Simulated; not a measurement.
# Ge2Ag2Ba, r2SCAN: a self-consistent calculation at fixed positions

Program: an electronic-structure code (development build), plane waves with its own PAW datasets. The cell is a slab in vacuum. It was generated, and needn't be a real material.

## Input

Lengths are in Å, energies in eV and positions fractional. Keys for the starting density, mixing and convergence are left out.

```yaml
crystal:
  lattice:
    - [6.482799, 0.0, 0.0]
    - [0.007438, -6.257836, 0.0]
    - [0.0, 0.0, 14.0832]
  atoms:
    - { symbol: Ge, position: [0.747118, 0.318911, 0.046824] }
    - { symbol: Ge, position: [0.767448, 0.033886, 0.139421] }
    - { symbol: Ag, position: [0.443469, 0.648018, 0.087146] }
    - { symbol: Ag, position: [0.022908, 0.611646, 0.087603] }
    - { symbol: Ba, position: [0.209904, 0.097723, 0.106511] }
kpoints:
  mp_grid: { grid: [3, 3, 1], shift: [0.0, 0.0, 0.0] }
magnetization:
  spin_polarized: false
scf:
  occupations: { method: fermi_dirac }
  lower_state_search: "off"
hamiltonian:
  pseudopotentials: { kind: paw }
  xc: r2scan
basis:
  ecutwfc: 500
```

## Result

- Free energy: -29775.5980 eV per cell, -5955.1196 eV per atom (its zero depends on the PAW datasets)
- Energy extrapolated to zero smearing: -29775.5850 eV per cell
- Valence electrons: 76
- k-points at the start of the run: 5
- Spin: not polarised

Electrons near each atom are the smooth valence density's integral over a sphere (radii in Å: Ge 1.40, Ag 1.40, Ba 1.40). The spheres may overlap, only waves up to 11 Å⁻¹ are summed, and the values aren't ionic charges.

| Atom | Electrons |
|---|---|
| Ge 1 | 12.94 |
| Ge 2 | 12.94 |
| Ag 3 | 17.95 |
| Ag 4 | 18.02 |
| Ba 5 | 7.36 |

Long-wave Fourier components of the smooth valence density, as its integral over the cell times exp(-iG·r), in electrons:

| h k l | d, Å | Re | Im |
|---|---|---|---|
| 0 0 1 | 14.083 | 61.1 | -39.7 |
| 0 0 2 | 7.042 | 26.2 | -58.8 |
| 1 0 0 | 6.483 | 3.94 | 9.94 |
| 0 1 0 | 6.258 | -10.4 | 6.53 |
| 1 0 1 | 5.889 | 7.47 | 4.90 |
| 1 0 -1 | 5.889 | -1.89 | 10.1 |
| 0 1 1 | 5.719 | -7.39 | 5.80 |
| 0 1 -1 | 5.719 | -17.3 | 4.54 |
| 1 0 2 | 4.769 | 5.52 | -0.78 |
| 1 0 -2 | 4.769 | -5.04 | 6.15 |
| 0 0 3 | 4.694 | -7.88 | -52.3 |
| 0 1 2 | 4.678 | -6.23 | 7.02 |
| 0 1 -2 | 4.678 | -23.5 | -4.61 |
| 1 1 0 | 4.505 | 15.2 | 4.39 |

This state isn't known to be the ground state.
